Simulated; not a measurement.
# SiEu2F6, PBE: a self-consistent calculation at fixed positions

Program: an electronic-structure code (development build), plane waves with its own PAW datasets. The cell is a known structure type with other elements put in, then strained and with its atoms displaced. It was generated, and needn't be a real material.

## Input

Lengths are in Å, energies in eV and positions fractional. Keys for the starting density, mixing and convergence are left out.

```yaml
crystal:
  lattice:
    - [-0.025995, 3.992847, 3.96841]
    - [3.966152, -0.013313, 3.955728]
    - [3.987414, 4.001426, -0.034575]
  atoms:
    - { symbol: Si, position: [0.9981, 0.985007, 0.00057] }
    - { symbol: Eu, position: [0.238414, 0.267732, 0.259554] }
    - { symbol: Eu, position: [0.757344, 0.743231, 0.747822] }
    - { symbol: F, position: [0.782282, 0.204405, 0.215012] }
    - { symbol: F, position: [0.215427, 0.789056, 0.19618] }
    - { symbol: F, position: [0.200219, 0.801032, 0.798175] }
    - { symbol: F, position: [0.815316, 0.180567, 0.798449] }
    - { symbol: F, position: [0.192488, 0.208867, 0.823374] }
    - { symbol: F, position: [0.781824, 0.793334, 0.213389] }
kpoints:
  mp_grid: { grid: [4, 4, 4], shift: [0.5, 0.5, 0.5] }
magnetization:
  spin_polarized: false
scf:
  occupations: { method: fermi_dirac }
  lower_state_search: "off"
hamiltonian:
  pseudopotentials: { kind: paw }
  xc: pbe
basis:
  ecutwfc: 420
```

## Result

- Free energy: -23010.2536 eV per cell, -2556.6948 eV per atom (its zero depends on the PAW datasets)
- Energy extrapolated to zero smearing: -23009.4478 eV per cell
- Valence electrons: 80
- k-points at the start of the run: 32
- Spin: not polarised

Electrons near each atom are the smooth valence density's integral over a sphere (radii in Å: Si 1.40, Eu 1.40, F 0.96). The spheres may overlap, only waves up to 11 Å⁻¹ are summed, and the values aren't ionic charges.

| Atom | Electrons |
|---|---|
| Si 1 | 10.19 |
| Eu 2 | 14.88 |
| Eu 3 | 14.88 |
| F 4 | 6.80 |
| F 5 | 6.83 |
| F 6 | 6.90 |
| F 7 | 6.91 |
| F 8 | 6.83 |
| F 9 | 6.84 |

Long-wave Fourier components of the smooth valence density, as its integral over the cell times exp(-iG·r), in electrons:

| h k l | d, Å | Re | Im |
|---|---|---|---|
| 0 0 1 | 4.633 | 12.6 | -0.55 |
| 1 0 0 | 4.620 | 14.2 | 0.13 |
| 0 1 0 | 4.600 | 11.3 | 0.54 |
| 1 1 1 | 4.580 | 13.4 | 0.05 |
| 1 0 1 | 4.004 | -7.82 | 0.77 |
| 0 1 1 | 3.990 | -8.26 | 2.00 |
| 1 1 0 | 3.979 | -8.36 | 0.37 |
| 1 0 -1 | 2.834 | 12.2 | -3.06 |
| 0 1 -1 | 2.830 | 13.0 | -1.49 |
| 1 -1 0 | 2.828 | 12.6 | 2.68 |
| 1 1 2 | 2.824 | 12.0 | -2.64 |
| 2 1 1 | 2.815 | 11.8 | 0.39 |
| 1 2 1 | 2.801 | 11.4 | 0.49 |
| 1 0 2 | 2.418 | -0.86 | -0.13 |

This state isn't known to be the ground state.
